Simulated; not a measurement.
# ScZn3B2, a composed functional: a self-consistent calculation at fixed positions

Program: an electronic-structure code (development build), plane waves with its own PAW datasets. The cell is a known structure type with other elements put in, at an estimated volume, with no exact symmetry. It was generated, and needn't be a real material.

## Input

Lengths are in Å, energies in eV and positions fractional. Keys for the starting density, mixing and convergence are left out.

```yaml
crystal:
  lattice:
    - [5.38850839, 0.04425185, -0.00677438]
    - [-2.65593155, 4.73181649, -0.02472663]
    - [-0.00380854, -0.01824973, 3.01355387]
  atoms:
    - { symbol: Sc, position: [0.986137, 0.974842, 0.991748] }
    - { symbol: Zn, position: [0.491878, 0.98202, 0.483148] }
    - { symbol: Zn, position: [0.502697, 0.496607, 0.492799] }
    - { symbol: Zn, position: [0.014547, 0.494348, 0.477879] }
    - { symbol: B, position: [0.334893, 0.657994, 0.018862] }
    - { symbol: B, position: [0.681513, 0.345412, 0.011793] }
kpoints:
  mp_grid: { grid: [4, 4, 6], shift: [0.0, 0.0, 0.0] }
magnetization:
  spin_polarized: false
scf:
  occupations: { method: gaussian, width: 0.1109 }
  lower_state_search: "off"
hamiltonian:
  pseudopotentials: { kind: paw }
  xc: { exchange: { rpw86: 0.86, pbe: 0.14 }, correlation: pbesol }
basis:
  ecutwfc: 420
```

## Result

- Free energy: -12520.4110 eV per cell, -2086.7352 eV per atom (its zero depends on the PAW datasets)
- Energy extrapolated to zero smearing: -12520.4041 eV per cell
- Valence electrons: 53
- k-points at the start of the run: 52
- Spin: not polarised

Electrons near each atom are the smooth valence density's integral over a sphere (radii in Å: Sc 1.40, Zn 1.40, B 1.15). The spheres may overlap, only waves up to 11 Å⁻¹ are summed, and the values aren't ionic charges.

| Atom | Electrons |
|---|---|
| Sc 1 | 9.57 |
| Zn 2 | 11.73 |
| Zn 3 | 11.87 |
| Zn 4 | 11.86 |
| B 5 | 2.90 |
| B 6 | 2.77 |

Long-wave Fourier components of the smooth valence density, as its integral over the cell times exp(-iG·r), in electrons:

| h k l | d, Å | Re | Im |
|---|---|---|---|
| 0 1 0 | 4.753 | -4.32 | 1.96 |
| 1 0 0 | 4.721 | -3.82 | -0.43 |
| 1 -1 0 | 4.655 | -3.75 | 1.02 |
| 0 0 1 | 3.013 | -16.2 | -2.44 |
| 1 1 0 | 2.751 | 0.22 | 0.47 |
| 1 -2 0 | 2.712 | 0.07 | -0.82 |
| 2 -1 0 | 2.694 | 0.35 | 1.96 |
| 0 1 -1 | 2.559 | 11.7 | -0.55 |
| 1 0 -1 | 2.549 | 12.2 | 0.99 |
| 1 -1 1 | 2.534 | 12.0 | 0.43 |
| 0 1 1 | 2.531 | 11.8 | 1.44 |
| 1 0 1 | 2.531 | 11.8 | 1.93 |
| 1 -1 -1 | 2.525 | 11.5 | -3.35 |
| 0 2 0 | 2.377 | 25.8 | 4.06 |

This state isn't known to be the ground state.
